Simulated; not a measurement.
# SrP2Cd2, a composed functional: a self-consistent calculation at fixed positions

Program: an electronic-structure code (development build), plane waves with its own PAW datasets. The cell is a known structure type with other elements put in, at an estimated volume, with no exact symmetry. It was generated, and needn't be a real material.

## Input

Lengths are in Å, energies in eV and positions fractional. Keys for the starting density, mixing and convergence are left out.

```yaml
crystal:
  lattice:
    - [0.00077122, 4.56814862, -0.00369242]
    - [4.56052378, 0.00077122, 0.002874]
    - [2.27698269, 2.28916859, -5.8143935]
  atoms:
    - { symbol: Sr, position: [0.966965, 0.018681, 0.036542] }
    - { symbol: P, position: [0.376501, 0.373461, 0.257032] }
    - { symbol: P, position: [0.614407, 0.623046, 0.810352] }
    - { symbol: Cd, position: [0.745991, 0.167708, 0.50372] }
    - { symbol: Cd, position: [0.231836, 0.723837, 0.471786] }
kpoints:
  mp_grid: { grid: [4, 4, 3], shift: [0.5, 0.0, 0.5] }
magnetization:
  spin_polarized: false
scf:
  occupations: { method: fermi_dirac, width: 0.1066 }
  lower_state_search: "off"
hamiltonian:
  pseudopotentials: { kind: paw }
  xc: { exchange: b88, correlation: pbe }
basis:
  ecutwfc: 420
```

## Result

- Free energy: -21622.8824 eV per cell, -4324.5765 eV per atom (its zero depends on the PAW datasets)
- Energy extrapolated to zero smearing: -21622.8642 eV per cell
- Valence electrons: 60
- k-points at the start of the run: 24
- Spin: not polarised

Electrons near each atom are the smooth valence density's integral over a sphere (radii in Å: Sr 1.40, P 1.39, Cd 1.40). The spheres may overlap, only waves up to 11 Å⁻¹ are summed, and the values aren't ionic charges.

| Atom | Electrons |
|---|---|
| Sr 1 | 7.98 |
| P 2 | 4.47 |
| P 3 | 4.32 |
| Cd 4 | 18.80 |
| Cd 5 | 18.81 |

Long-wave Fourier components of the smooth valence density, as its integral over the cell times exp(-iG·r), in electrons:

| h k l | d, Å | Re | Im |
|---|---|---|---|
| 0 0 1 | 5.814 | -26.4 | -4.68 |
| 1 0 1 | 4.254 | -3.05 | 0.06 |
| 1 0 0 | 4.250 | 3.13 | 1.33 |
| 0 1 0 | 4.247 | 7.32 | 1.14 |
| 0 1 1 | 4.244 | -1.17 | -2.23 |
| 1 1 1 | 3.228 | -16.0 | -14.6 |
| 1 -1 0 | 3.227 | -17.7 | 9.05 |
| 1 0 2 | 2.958 | 12.2 | -0.30 |
| 0 1 -1 | 2.955 | -0.57 | -0.91 |
| 1 0 -1 | 2.953 | 7.44 | 2.36 |
| 0 1 2 | 2.952 | 4.59 | -3.38 |
| 0 0 2 | 2.907 | 26.5 | 3.41 |
| 1 -1 1 | 2.824 | 28.6 | -4.41 |
| 1 1 2 | 2.822 | 26.4 | 11.9 |

This state isn't known to be the ground state.
